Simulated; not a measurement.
# La3Cu3Ga9, RPBE: a self-consistent calculation at fixed positions

Program: an electronic-structure code (development build), plane waves with its own PAW datasets. The cell is a slab in vacuum. It was generated, and needn't be a real material.

## Input

Lengths are in Å, energies in eV and positions fractional. Keys for the starting density, mixing and convergence are left out.

```yaml
crystal:
  lattice:
    - [6.112599, 0.0, 0.0]
    - [1.457508, -4.077566, 0.0]
    - [0.0, 0.0, 20.876707]
  atoms:
    - { symbol: La, position: [0.807878, 0.073355, 0.064437], spin: 0.0 }
    - { symbol: La, position: [0.121056, 0.91001, 0.258098], spin: 0.0 }
    - { symbol: La, position: [0.419243, 0.73943, 0.448413], spin: 0.0 }
    - { symbol: Cu, position: [0.19123, 0.359641, 0.134457], spin: 1.0 }
    - { symbol: Cu, position: [0.487412, 0.205122, 0.33133], spin: 1.0 }
    - { symbol: Cu, position: [0.777162, 0.032927, 0.521186], spin: 1.0 }
    - { symbol: Ga, position: [0.247225, 0.379469, 0.007615], spin: 0.0 }
    - { symbol: Ga, position: [0.556847, 0.206364, 0.204435], spin: 0.0 }
    - { symbol: Ga, position: [0.842129, 0.011334, 0.402435], spin: 0.0 }
    - { symbol: Ga, position: [0.413194, 0.765151, 0.111426], spin: 0.0 }
    - { symbol: Ga, position: [0.71007, 0.588665, 0.303237], spin: 0.0 }
    - { symbol: Ga, position: [0.00748, 0.404979, 0.492098], spin: 0.0 }
    - { symbol: Ga, position: [0.79301, 0.569378, 0.179743], spin: 0.0 }
    - { symbol: Ga, position: [0.077411, 0.379821, 0.376906], spin: 0.0 }
    - { symbol: Ga, position: [0.391948, 0.222356, 0.566123], spin: 0.0 }
kpoints:
  mp_grid: { grid: [3, 5, 1], shift: [0.5, 0.0, 0.0] }
magnetization:
  spin_polarized: true
scf:
  occupations: { method: gaussian, width: 0.0513 }
hamiltonian:
  pseudopotentials: { kind: paw }
  xc: rpbe
basis:
  ecutwfc: 420
```

## Result

- Free energy: -72771.4595 eV per cell, -4851.4306 eV per atom (its zero depends on the PAW datasets)
- Energy extrapolated to zero smearing: -72771.4533 eV per cell
- Valence electrons: 207
- k-points at the start of the run: 8
- Spin: collinear

Electrons near each atom are the smooth valence density's integral over a sphere (radii in Å: La 1.40, Cu 1.40, Ga 1.40). The spheres may overlap, only waves up to 11 Å⁻¹ are summed, and the values aren't ionic charges. The spin moments are the program's own, from other spheres that don't overlap.

| Atom | Electrons | Spin moment, μB |
|---|---|---|
| La 1 | 8.17 | 0.11 |
| La 2 | 8.14 | 0.01 |
| La 3 | 8.18 | 0.00 |
| Cu 4 | 18.57 | 0.02 |
| Cu 5 | 18.58 | 0.00 |
| Cu 6 | 18.43 | 0.00 |
| Ga 7 | 11.68 | 0.10 |
| Ga 8 | 12.05 | 0.00 |
| Ga 9 | 12.10 | 0.00 |
| Ga 10 | 12.01 | 0.00 |
| Ga 11 | 12.08 | 0.00 |
| Ga 12 | 12.06 | 0.00 |
| Ga 13 | 12.22 | 0.00 |
| Ga 14 | 12.26 | 0.00 |
| Ga 15 | 11.77 | 0.00 |

Long-wave Fourier components of the smooth valence density, as its integral over the cell times exp(-iG·r), in electrons:

| h k l | d, Å | Re | Im |
|---|---|---|---|
| 0 0 1 | 20.877 | -33.0 | -103 |
| 0 0 2 | 10.438 | 22.5 | -13.6 |
| 0 0 3 | 6.959 | -23.1 | -15.1 |
| 1 0 0 | 5.756 | -7.72 | 2.84 |
| 1 0 1 | 5.549 | -0.17 | -19.4 |
| 1 0 -1 | 5.549 | -10.5 | -35.3 |
| 0 0 4 | 5.219 | -5.41 | -18.7 |
| 1 0 2 | 5.040 | 3.28 | 0.18 |
| 1 0 -2 | 5.040 | 31.8 | -14.7 |
| 1 0 3 | 4.435 | -25.2 | -28.1 |
| 1 0 -3 | 4.435 | 1.29 | 6.33 |
| 0 0 5 | 4.175 | -11.8 | 40.4 |
| 0 1 0 | 4.078 | -6.11 | -45.9 |
| 1 1 0 | 4.028 | -34.1 | 30.6 |

This state isn't known to be the ground state.
